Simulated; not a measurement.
# Si4Ni2, PBE: a self-consistent calculation at fixed positions

Program: an electronic-structure code (development build), plane waves with its own PAW datasets. The cell is disordered. It was generated, and needn't be a real material.

## Input

Lengths are in Å, energies in eV and positions fractional. Keys for the starting density, mixing and convergence are left out.

```yaml
crystal:
  lattice:
    - [4.517886, 0.389822, -0.303988]
    - [0.521259, 4.648023, 0.052801]
    - [-0.297171, -0.446763, 4.338841]
  atoms:
    - { symbol: Si, position: [0.243398, 0.604238, 0.178036] }
    - { symbol: Si, position: [0.607649, 0.175327, 0.47954] }
    - { symbol: Si, position: [0.916124, 0.548708, 0.557272] }
    - { symbol: Si, position: [0.886976, 0.265667, 0.046516] }
    - { symbol: Ni, position: [0.189416, 0.971475, 0.644694] }
    - { symbol: Ni, position: [0.677029, 0.802851, 0.02576] }
kpoints:
  mp_grid: { grid: [4, 4, 4], shift: [0.0, 0.5, 0.0] }
magnetization:
  spin_polarized: false
scf:
  occupations: { method: fermi_dirac }
  lower_state_search: "off"
hamiltonian:
  pseudopotentials: { kind: paw }
  xc: pbe
basis:
  ecutwfc: 420
```

## Result

- Free energy: -14221.2333 eV per cell, -2370.2056 eV per atom (its zero depends on the PAW datasets)
- Energy extrapolated to zero smearing: -14221.1710 eV per cell
- Valence electrons: 52
- k-points at the start of the run: 32
- Spin: not polarised

Electrons near each atom are the smooth valence density's integral over a sphere (radii in Å: Si 1.40, Ni 1.38). The spheres may overlap, only waves up to 11 Å⁻¹ are summed, and the values aren't ionic charges.

| Atom | Electrons |
|---|---|
| Si 1 | 3.34 |
| Si 2 | 3.37 |
| Si 3 | 3.48 |
| Si 4 | 3.50 |
| Ni 5 | 17.59 |
| Ni 6 | 17.71 |

Long-wave Fourier components of the smooth valence density, as its integral over the cell times exp(-iG·r), in electrons:

| h k l | d, Å | Re | Im |
|---|---|---|---|
| 0 1 0 | 4.575 | 17.5 | 15.5 |
| 1 0 0 | 4.421 | 0.79 | 1.18 |
| 0 0 1 | 4.316 | 4.65 | 7.69 |
| 1 1 0 | 3.520 | -6.14 | -13.0 |
| 1 0 -1 | 3.305 | -19.9 | 14.1 |
| 0 1 -1 | 3.259 | -4.18 | 0.83 |
| 0 1 1 | 3.032 | -3.66 | 21.5 |
| 1 1 -1 | 2.964 | -25.7 | -2.66 |
| 1 -1 0 | 2.922 | 9.34 | -3.35 |
| 1 0 1 | 2.910 | 2.76 | 23.7 |
| 1 1 1 | 2.540 | -7.03 | 11.0 |
| 1 -1 -1 | 2.463 | -4.05 | 15.9 |
| 1 -1 1 | 2.378 | 18.1 | 17.2 |
| 0 2 0 | 2.288 | 1.60 | 10.6 |

This state isn't known to be the ground state.
